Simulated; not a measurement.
# HfNi2Sn, PBE: a self-consistent calculation at fixed positions

Program: an electronic-structure code (development build), plane waves with its own PAW datasets. The cell is strained, with displaced atoms. It was generated, and needn't be a real material.

## Input

Lengths are in Å, energies in eV and positions fractional. Keys for the starting density, mixing and convergence are left out.

```yaml
crystal:
  lattice:
    - [0.015427, 3.179293, 3.205421]
    - [3.255972, -0.016204, 3.237052]
    - [3.225597, 3.180549, 0.01417]
  atoms:
    - { symbol: Hf, position: [0.519968, 0.434393, 0.549751] }
    - { symbol: Ni, position: [0.249155, 0.346666, 0.181959] }
    - { symbol: Ni, position: [0.644541, 0.80269, 0.770458] }
    - { symbol: Sn, position: [0.071797, 0.926152, 0.048928] }
kpoints:
  mp_grid: { grid: [5, 5, 5], shift: [0.5, 0.0, 0.5] }
magnetization:
  spin_polarized: false
scf:
  occupations: { method: fermi_dirac }
  lower_state_search: "off"
hamiltonian:
  pseudopotentials: { kind: paw }
  xc: pbe
basis:
  ecutwfc: 420
```

## Result

- Free energy: -33424.3867 eV per cell, -8356.0967 eV per atom (its zero depends on the PAW datasets)
- Energy extrapolated to zero smearing: -33424.3570 eV per cell
- Valence electrons: 76
- k-points at the start of the run: 63
- Spin: not polarised

Electrons near each atom are the smooth valence density's integral over a sphere (radii in Å: Hf 1.40, Ni 1.38, Sn 1.40). The spheres may overlap, only waves up to 11 Å⁻¹ are summed, and the values aren't ionic charges.

| Atom | Electrons |
|---|---|
| Hf 1 | 24.09 |
| Ni 2 | 17.99 |
| Ni 3 | 18.05 |
| Sn 4 | 12.77 |

Long-wave Fourier components of the smooth valence density, as the integral over the cell of the density times exp(-iG·r), in electrons:

| h k l | d, Å | Re | Im |
|---|---|---|---|
| 0 1 0 | 3.738 | -13.1 | -1.73 |
| 1 1 1 | 3.713 | -4.80 | -2.21 |
| 0 0 1 | 3.692 | -1.37 | 4.37 |
| 1 0 0 | 3.690 | -19.9 | -4.87 |
| 0 1 1 | 3.233 | 0.11 | 12.0 |
| 1 1 0 | 3.214 | 1.08 | 8.69 |
| 1 0 1 | 3.188 | -2.24 | -26.7 |
| 1 2 1 | 2.296 | 38.8 | -3.41 |
| 1 -1 0 | 2.275 | 31.3 | 4.43 |
| 0 1 -1 | 2.269 | 31.8 | 1.12 |
| 1 1 2 | 2.265 | 40.7 | -4.27 |
| 1 0 -1 | 2.263 | 38.2 | 5.18 |
| 2 1 1 | 2.257 | 36.9 | 0.65 |
| 0 2 1 | 1.957 | -6.30 | -2.80 |

This state isn't known to be the ground state. Spin polarisation was switched off, and a magnetic state may lie much lower.
